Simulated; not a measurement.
# Ca2Ir2O6F, PBE: a self-consistent calculation at fixed positions

Program: an electronic-structure code (development build), plane waves with its own PAW datasets. The cell is a crystal's, with a point defect. It was generated, and needn't be a real material.

## Input

Lengths are in Å, energies in eV and positions fractional. Keys for the starting density, mixing and convergence are left out.

```yaml
crystal:
  lattice:
    - [3.223997, -0.010921, -0.00537]
    - [1.629164, -5.106512, 0.028921]
    - [0.012475, 0.046711, -7.655867]
  atoms:
    - { symbol: Ca, position: [0.181512, 0.565257, 0.763834] }
    - { symbol: Ca, position: [0.767279, 0.523616, 0.268529] }
    - { symbol: Ir, position: [0.02498, 0.983409, 0.994515] }
    - { symbol: Ir, position: [0.989617, 0.958691, 0.506321] }
    - { symbol: O, position: [0.922512, 0.165854, 0.773071] }
    - { symbol: O, position: [0.096226, 0.840255, 0.264622] }
    - { symbol: O, position: [0.629359, 0.768591, 0.967515] }
    - { symbol: O, position: [0.346035, 0.24676, 0.463114] }
    - { symbol: O, position: [0.403596, 0.210013, 0.055577] }
    - { symbol: O, position: [0.70947, 0.718409, 0.555641] }
    - { symbol: F, position: [0.591314, 0.892562, 0.757312] }
kpoints:
  mp_grid: { grid: [6, 4, 3], shift: [0.0, 0.5, 0.0] }
magnetization:
  spin_polarized: false
scf:
  occupations: { method: fermi_dirac }
  lower_state_search: "off"
hamiltonian:
  pseudopotentials: { kind: paw }
  xc: pbe
basis:
  ecutwfc: 420
```

## Result

- Free energy: -31709.2990 eV per cell, -2882.6635 eV per atom (its zero depends on the PAW datasets)
- Energy extrapolated to zero smearing: -31709.1657 eV per cell
- Valence electrons: 97
- k-points at the start of the run: 36
- Spin: not polarised

Electrons near each atom are the smooth valence density's integral over a sphere (radii in Å: Ca 1.40, Ir 1.40, O 0.95, F 0.96). The spheres may overlap, only waves up to 11 Å⁻¹ are summed, and the values aren't ionic charges.

| Atom | Electrons |
|---|---|
| Ca 1 | 8.75 |
| Ca 2 | 8.56 |
| Ir 3 | 16.52 |
| Ir 4 | 16.25 |
| O 5 | 5.63 |
| O 6 | 5.71 |
| O 7 | 5.78 |
| O 8 | 5.54 |
| O 9 | 5.65 |
| O 10 | 5.77 |
| F 11 | 6.84 |

Long-wave Fourier components of the smooth valence density, as its integral over the cell times exp(-iG·r), in electrons:

| h k l | d, Å | Re | Im |
|---|---|---|---|
| 0 0 1 | 7.655 | 0.36 | 7.72 |
| 0 1 0 | 5.101 | 23.8 | 13.0 |
| 0 1 -1 | 4.269 | 6.28 | -7.35 |
| 0 1 1 | 4.221 | 0.94 | 3.19 |
| 0 0 2 | 3.828 | 11.4 | 3.30 |
| 1 1 0 | 3.080 | 5.62 | 2.61 |
| 0 1 -2 | 3.080 | 22.2 | -2.10 |
| 1 0 0 | 3.068 | 15.5 | 3.26 |
| 0 1 2 | 3.044 | 21.7 | -3.59 |
| 1 1 -1 | 2.858 | 4.85 | 0.36 |
| 1 1 1 | 2.857 | -2.27 | -6.99 |
| 1 0 1 | 2.855 | -3.44 | -3.10 |
| 1 0 -1 | 2.841 | -2.02 | -1.23 |
| 0 0 3 | 2.552 | -0.63 | -3.20 |

This state isn't known to be the ground state.
